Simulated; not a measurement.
# ClF4, r2SCAN: a self-consistent calculation at fixed positions

Program: an electronic-structure code (development build), plane waves with its own PAW datasets. The system is an isolated atom, molecule or cluster in a periodic box.

## Input

Lengths are in Å, energies in eV and positions fractional. Keys for the starting density, mixing and convergence are left out.

```yaml
crystal:
  lattice:
    - [10.862867, 0.0, 0.0]
    - [0.0, 10.672365, 0.0]
    - [0.0, 0.0, 10.838498]
  atoms:
    - { symbol: Cl, position: [0.486930353, 0.516037942, 0.497955846], spin: 0.2 }
    - { symbol: F, position: [0.557045186, 0.396823739, 0.413688792], spin: 0.2 }
    - { symbol: F, position: [0.4068243, 0.582469864, 0.398746207], spin: 0.2 }
    - { symbol: F, position: [0.5931757, 0.603176261, 0.552157084], spin: 0.2 }
    - { symbol: F, position: [0.411161305, 0.450089744, 0.601253793], spin: 0.2 }
kpoints:
  mp_grid: { grid: [1, 1, 1], shift: [0.0, 0.0, 0.0] }
magnetization:
  spin_polarized: true
scf:
  occupations: { method: fermi_dirac }
hamiltonian:
  pseudopotentials: { kind: paw }
  xc: r2scan
basis:
  ecutwfc: 500
```

## Result

- Free energy: -4309.0751 eV per cell, -861.8150 eV per atom (its zero depends on the PAW datasets)
- Energy extrapolated to zero smearing: -4309.0748 eV per cell
- Valence electrons: 35
- k-points at the start of the run: 1
- Spin: collinear
- Total spin moment of the cell: about 1.0 μB

Electrons near each atom are the smooth valence density's integral over a sphere (radii in Å: Cl 1.28, F 0.96). The spheres may overlap, only waves up to 11 Å⁻¹ are summed, and the values aren't ionic charges. The spin moments are the program's own, from other spheres that don't overlap.

| Atom | Electrons | Spin moment, μB |
|---|---|---|
| Cl 1 | 8.47 | 0.23 |
| F 2 | 6.71 | 0.22 |
| F 3 | 6.83 | 0.07 |
| F 4 | 6.79 | 0.06 |
| F 5 | 6.83 | 0.07 |

Long-wave Fourier components of the smooth valence density, as its integral over the cell times exp(-iG·r), in electrons:

| h k l | d, Å | Re | Im |
|---|---|---|---|
| 1 0 0 | 10.863 | -30.1 | -1.66 |
| 0 0 1 | 10.838 | -29.9 | -1.49 |
| 0 1 0 | 10.672 | -29.8 | 1.83 |
| 1 0 1 | 7.673 | 25.8 | 2.25 |
| 1 0 -1 | 7.673 | 25.8 | -0.81 |
| 1 1 0 | 7.613 | 25.7 | 1.09 |
| 1 -1 0 | 7.613 | 25.7 | 3.31 |
| 0 1 1 | 7.605 | 25.2 | -1.08 |
| 0 1 -1 | 7.605 | 25.7 | -2.75 |
| 1 1 1 | 6.230 | -21.5 | -4.14 |
| 1 1 -1 | 6.230 | -22.1 | 4.07 |
| 1 -1 1 | 6.230 | -22.8 | -0.26 |
| 1 -1 -1 | 6.230 | -21.7 | -4.81 |
| 2 0 0 | 5.431 | 17.9 | 2.31 |

This state isn't known to be the ground state.
